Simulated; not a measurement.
# O4AuPdRb2Na4, PBE: a self-consistent calculation at fixed positions

Program: an electronic-structure code (development build), plane waves with its own PAW datasets. The cell is a crystal's, with a point defect. It was generated, and needn't be a real material.

## Input

Lengths are in Å, energies in eV and positions fractional. Keys for the starting density, mixing and convergence are left out.

```yaml
crystal:
  lattice:
    - [9.718327, 0.030657, -0.067223]
    - [0.017263, 5.44764, -0.009517]
    - [-0.02767, -0.006957, 4.042461]
  atoms:
    - { symbol: O, position: [0.657012, 0.267066, 0.504555] }
    - { symbol: O, position: [0.334125, 0.753148, 0.467021] }
    - { symbol: O, position: [0.161158, 0.226679, 0.979843] }
    - { symbol: O, position: [0.835474, 0.78383, 0.029502] }
    - { symbol: Au, position: [0.497132, 0.499364, 0.55259] }
    - { symbol: Pd, position: [0.992039, 0.002494, 0.997242] }
    - { symbol: Rb, position: [0.501358, 0.005941, 0.984552] }
    - { symbol: Rb, position: [0.015224, 0.522673, 0.505049] }
    - { symbol: Na, position: [0.72439, 0.429988, 0.010677] }
    - { symbol: Na, position: [0.272851, 0.554474, 0.972826] }
    - { symbol: Na, position: [0.218605, 0.048934, 0.49703] }
    - { symbol: Na, position: [0.75585, 0.964802, 0.506624] }
kpoints:
  mp_grid: { grid: [2, 4, 5], shift: [0.5, 0.0, 0.5] }
magnetization:
  spin_polarized: false
scf:
  occupations: { method: fermi_dirac }
  lower_state_search: "off"
hamiltonian:
  pseudopotentials: { kind: paw }
  xc: pbe
basis:
  ecutwfc: 420
```

## Result

- Free energy: -34873.3134 eV per cell, -2906.1095 eV per atom (its zero depends on the PAW datasets)
- Energy extrapolated to zero smearing: -34873.2006 eV per cell
- Valence electrons: 115
- k-points at the start of the run: 20
- Spin: not polarised

Electrons near each atom are the smooth valence density's integral over a sphere (radii in Å: O 0.95, Au 1.40, Pd 1.40, Rb 1.40, Na 1.40). The spheres may overlap, only waves up to 11 Å⁻¹ are summed, and the values aren't ionic charges.

| Atom | Electrons |
|---|---|
| O 1 | 5.66 |
| O 2 | 5.59 |
| O 3 | 5.58 |
| O 4 | 5.59 |
| Au 5 | 17.99 |
| Pd 6 | 17.40 |
| Rb 7 | 7.52 |
| Rb 8 | 7.51 |
| Na 9 | 8.49 |
| Na 10 | 8.55 |
| Na 11 | 8.70 |
| Na 12 | 8.75 |

Long-wave Fourier components of the smooth valence density, as its integral over the cell times exp(-iG·r), in electrons:

| h k l | d, Å | Re | Im |
|---|---|---|---|
| 1 0 0 | 9.717 | -1.58 | -0.18 |
| 0 1 0 | 5.447 | 1.68 | -1.02 |
| 2 0 0 | 4.859 | 3.57 | -2.30 |
| 1 1 0 | 4.765 | 25.1 | 2.82 |
| 1 -1 0 | 4.739 | 21.0 | 1.20 |
| 0 0 1 | 4.042 | 0.18 | 5.36 |
| 1 0 -1 | 3.751 | 20.9 | 5.87 |
| 1 0 1 | 3.714 | 24.1 | -2.94 |
| 2 1 0 | 3.637 | -21.9 | 1.23 |
| 2 -1 0 | 3.615 | 18.8 | -0.02 |
| 0 1 -1 | 3.251 | 7.42 | 3.13 |
| 0 1 1 | 3.241 | 11.2 | -5.28 |
| 3 0 0 | 3.239 | 1.03 | -0.50 |
| 2 0 -1 | 3.129 | -0.98 | -0.87 |

This state isn't known to be the ground state.
